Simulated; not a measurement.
# Ti2N2Cd2, a composed functional: a self-consistent calculation at fixed positions

Program: an electronic-structure code (development build), plane waves with its own PAW datasets. The cell is a known structure type with other elements put in, then strained and with its atoms displaced. It was generated, and needn't be a real material.

## Input

Lengths are in Å, energies in eV and positions fractional. Keys for the starting density, mixing and convergence are left out.

```yaml
crystal:
  lattice:
    - [3.68995, -0.040812, -0.01848]
    - [-0.034805, 3.207505, 0.017829]
    - [-0.039209, 0.044358, 7.84944]
  atoms:
    - { symbol: Ti, position: [0.007158, 0.502522, 0.078271] }
    - { symbol: Ti, position: [0.495326, 0.991154, 0.91617] }
    - { symbol: "N", position: [0.99263, 0.00519, 0.949604] }
    - { symbol: "N", position: [0.490516, 0.498965, 0.0492] }
    - { symbol: Cd, position: [0.00756, 0.991324, 0.329521] }
    - { symbol: Cd, position: [0.501431, 0.496169, 0.670355] }
kpoints:
  mp_grid: { grid: [3, 4, 2], shift: [0, 0, 0] }
magnetization:
  spin_polarized: false
scf:
  occupations: { method: fermi_dirac }
hamiltonian:
  pseudopotentials: { kind: paw }
  xc: { exchange: pbe, correlation: pbe, exx: { coeff: 0.051 } }
basis:
  ecutwfc: 420
```

## Result

The hybrid ran on the mesh above. Its free energy and density were then corrected to a 5×6×3 mesh, by adding the change that a PBE run showed between the two meshes.

- Free energy: -22278.3344 eV per cell, -3713.0557 eV per atom (its zero depends on the PAW datasets)
- Valence electrons: 74
- k-points at the start of the run: 14
- Spin: not polarised

Electrons near each atom are the smooth valence density's integral over a sphere (radii in Å: Ti 1.40, N 1.02, Cd 1.40). The spheres may overlap, only waves up to 11 Å⁻¹ are summed, and the values aren't ionic charges.

| Atom | Electrons |
|---|---|
| Ti 1 | 12.65 |
| Ti 2 | 12.58 |
| N 3 | 5.28 |
| N 4 | 5.27 |
| Cd 5 | 18.83 |
| Cd 6 | 18.86 |

Long-wave Fourier components of the smooth valence density, as its integral over the cell times exp(-iG·r), in electrons:

| h k l | d, Å | Re | Im |
|---|---|---|---|
| 0 0 1 | 7.849 | 10.3 | 0.36 |
| 0 0 2 | 3.924 | -1.25 | 0.35 |
| 1 0 0 | 3.689 | -0.02 | -1.27 |
| 1 0 -1 | 3.351 | 1.03 | 30.4 |
| 1 0 1 | 3.326 | -0.74 | -30.9 |
| 0 1 0 | 3.207 | -0.03 | 0.83 |
| 0 1 1 | 2.980 | 0.67 | -14.0 |
| 0 1 -1 | 2.957 | -0.93 | 14.2 |
| 1 0 -2 | 2.701 | 0.06 | -13.3 |
| 1 0 2 | 2.675 | 0.67 | 13.1 |
| 0 0 3 | 2.616 | 28.7 | 0.10 |
| 0 1 2 | 2.497 | -1.34 | 33.4 |
| 0 1 -2 | 2.470 | 0.52 | -33.1 |
| 1 -1 0 | 2.447 | 16.3 | -0.81 |

This state isn't known to be the ground state.
